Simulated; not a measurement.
# Ga7Li2Ta2La, r2SCAN: a self-consistent calculation at fixed positions

Program: an electronic-structure code (development build), plane waves with its own PAW datasets. The cell is a known structure type with other elements put in, at an estimated volume. It was generated, and needn't be a real material.

## Input

Lengths are in Å, energies in eV and positions fractional. Keys for the starting density, mixing and convergence are left out.

```yaml
crystal:
  lattice:
    - [0.0, 4.54753, 0.0]
    - [4.54753, 0.0, 0.0]
    - [2.273765, 2.273765, -11.05832]
  atoms:
    - { symbol: Ga, position: [0.288, 0.288, 0.424] }
    - { symbol: Ga, position: [0.712, 0.712, 0.576] }
    - { symbol: Ga, position: [0.5, 0.5, 0.0] }
    - { symbol: Li, position: [0.75, 0.25, 0.5] }
    - { symbol: Li, position: [0.25, 0.75, 0.5] }
    - { symbol: Ga, position: [0.598, 0.098, 0.804] }
    - { symbol: Ga, position: [0.098, 0.598, 0.804] }
    - { symbol: Ga, position: [0.402, 0.902, 0.196] }
    - { symbol: Ga, position: [0.902, 0.402, 0.196] }
    - { symbol: Ta, position: [0.3872, 0.3872, 0.2256] }
    - { symbol: Ta, position: [0.6128, 0.6128, 0.7744] }
    - { symbol: La, position: [0.0, 0.0, 0.0] }
kpoints:
  mp_grid: { grid: [4, 4, 2], shift: [0.5, 0.5, 0.5] }
magnetization:
  spin_polarized: false
scf:
  occupations: { method: fermi_dirac }
  lower_state_search: "off"
hamiltonian:
  pseudopotentials: { kind: paw }
  xc: r2scan
basis:
  ecutwfc: 500
```

## Result

- Free energy: -53088.3774 eV per cell, -4424.0315 eV per atom (its zero depends on the PAW datasets)
- Energy extrapolated to zero smearing: -53088.2764 eV per cell
- Valence electrons: 134
- k-points at the start of the run: 10
- Spin: not polarised

Electrons near each atom are the smooth valence density's integral over a sphere (radii in Å: Ga 1.40, Li 1.40, Ta 1.40, La 1.40). The spheres may overlap, only waves up to 11 Å⁻¹ are summed, and the values aren't ionic charges.

| Atom | Electrons |
|---|---|
| Ga 1 | 12.35 |
| Ga 2 | 12.35 |
| Ga 3 | 12.34 |
| Li 4 | 2.90 |
| Li 5 | 2.90 |
| Ga 6 | 12.56 |
| Ga 7 | 12.56 |
| Ga 8 | 12.56 |
| Ga 9 | 12.56 |
| Ta 10 | 12.06 |
| Ta 11 | 12.06 |
| La 12 | 8.29 |

Long-wave Fourier components of the smooth valence density, as its integral over the cell times exp(-iG·r), in electrons:

| h k l | d, Å | Re | Im |
|---|---|---|---|
| 0 0 1 | 11.058 | 15.1 | 0.00 |
| 0 0 2 | 5.529 | -18.5 | 0.00 |
| 0 1 0 | 4.454 | -23.7 | 0.00 |
| 0 1 1 | 4.454 | -23.7 | 0.00 |
| 1 0 0 | 4.454 | -23.7 | 0.00 |
| 1 0 1 | 4.454 | -23.7 | 0.00 |
| 0 1 2 | 3.870 | 17.8 | 0.00 |
| 0 1 -1 | 3.870 | 17.8 | 0.00 |
| 1 0 2 | 3.870 | 17.8 | 0.00 |
| 1 0 -1 | 3.870 | 17.8 | 0.00 |
| 0 0 3 | 3.686 | -33.1 | 0.00 |
| 1 1 1 | 3.216 | 5.65 | 0.00 |
| 1 -1 0 | 3.216 | 5.64 | 0.00 |
| 0 1 3 | 3.171 | -9.26 | 0.00 |

This state isn't known to be the ground state.
